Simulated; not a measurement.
# TlLuAu, PBE: a self-consistent calculation at fixed positions

Program: an electronic-structure code (development build), plane waves with its own PAW datasets. The cell is a known structure type with other elements put in, then strained and with its atoms displaced. It was generated, and needn't be a real material.

## Input

Lengths are in Å, energies in eV and positions fractional. Keys for the starting density, mixing and convergence are left out.

```yaml
crystal:
  lattice:
    - [-0.142715, 3.30055, 3.363396]
    - [3.220883, -0.084737, 3.305418]
    - [3.285726, 3.307415, -0.14958]
  atoms:
    - { symbol: Tl, position: [0.992903, 0.983755, 0.029916] }
    - { symbol: Lu, position: [0.492663, 0.513517, 0.514132] }
    - { symbol: Au, position: [0.250815, 0.292871, 0.216418] }
kpoints:
  mp_grid: { grid: [5, 5, 5], shift: [0.0, 0.5, 0.5] }
magnetization:
  spin_polarized: false
scf:
  occupations: { method: fermi_dirac }
  lower_state_search: "off"
hamiltonian:
  pseudopotentials: { kind: paw }
  xc: pbe
basis:
  ecutwfc: 420
```

## Result

- Free energy: -39327.0234 eV per cell, -13109.0078 eV per atom (its zero depends on the PAW datasets)
- Energy extrapolated to zero smearing: -39326.9821 eV per cell
- Valence electrons: 57
- k-points at the start of the run: 63
- Spin: not polarised

Electrons near each atom are the smooth valence density's integral over a sphere (radii in Å: Tl 1.40, Lu 1.40, Au 1.40). The spheres may overlap, only waves up to 11 Å⁻¹ are summed, and the values aren't ionic charges.

| Atom | Electrons |
|---|---|
| Tl 1 | 11.43 |
| Lu 2 | 22.81 |
| Au 3 | 18.02 |

Long-wave Fourier components of the smooth valence density, as its integral over the cell times exp(-iG·r), in electrons:

| h k l | d, Å | Re | Im |
|---|---|---|---|
| 0 0 1 | 3.961 | -7.81 | -13.9 |
| 1 0 0 | 3.953 | -10.8 | -14.7 |
| 0 1 0 | 3.863 | -14.4 | -11.0 |
| 1 1 1 | 3.734 | -9.62 | 15.8 |
| 1 1 0 | 3.403 | 13.6 | 3.95 |
| 1 0 1 | 3.345 | 13.2 | -4.45 |
| 0 1 1 | 3.319 | 12.7 | -3.03 |
| 1 0 -1 | 2.454 | 29.2 | 1.22 |
| 0 1 -1 | 2.420 | 28.1 | -2.73 |
| 1 -1 0 | 2.385 | 28.4 | 4.00 |
| 2 1 1 | 2.353 | 28.4 | -1.80 |
| 1 1 2 | 2.328 | 27.6 | -2.94 |
| 1 2 1 | 2.306 | 27.0 | -5.58 |
| 1 1 -1 | 2.092 | -12.8 | -5.89 |

This state isn't known to be the ground state.
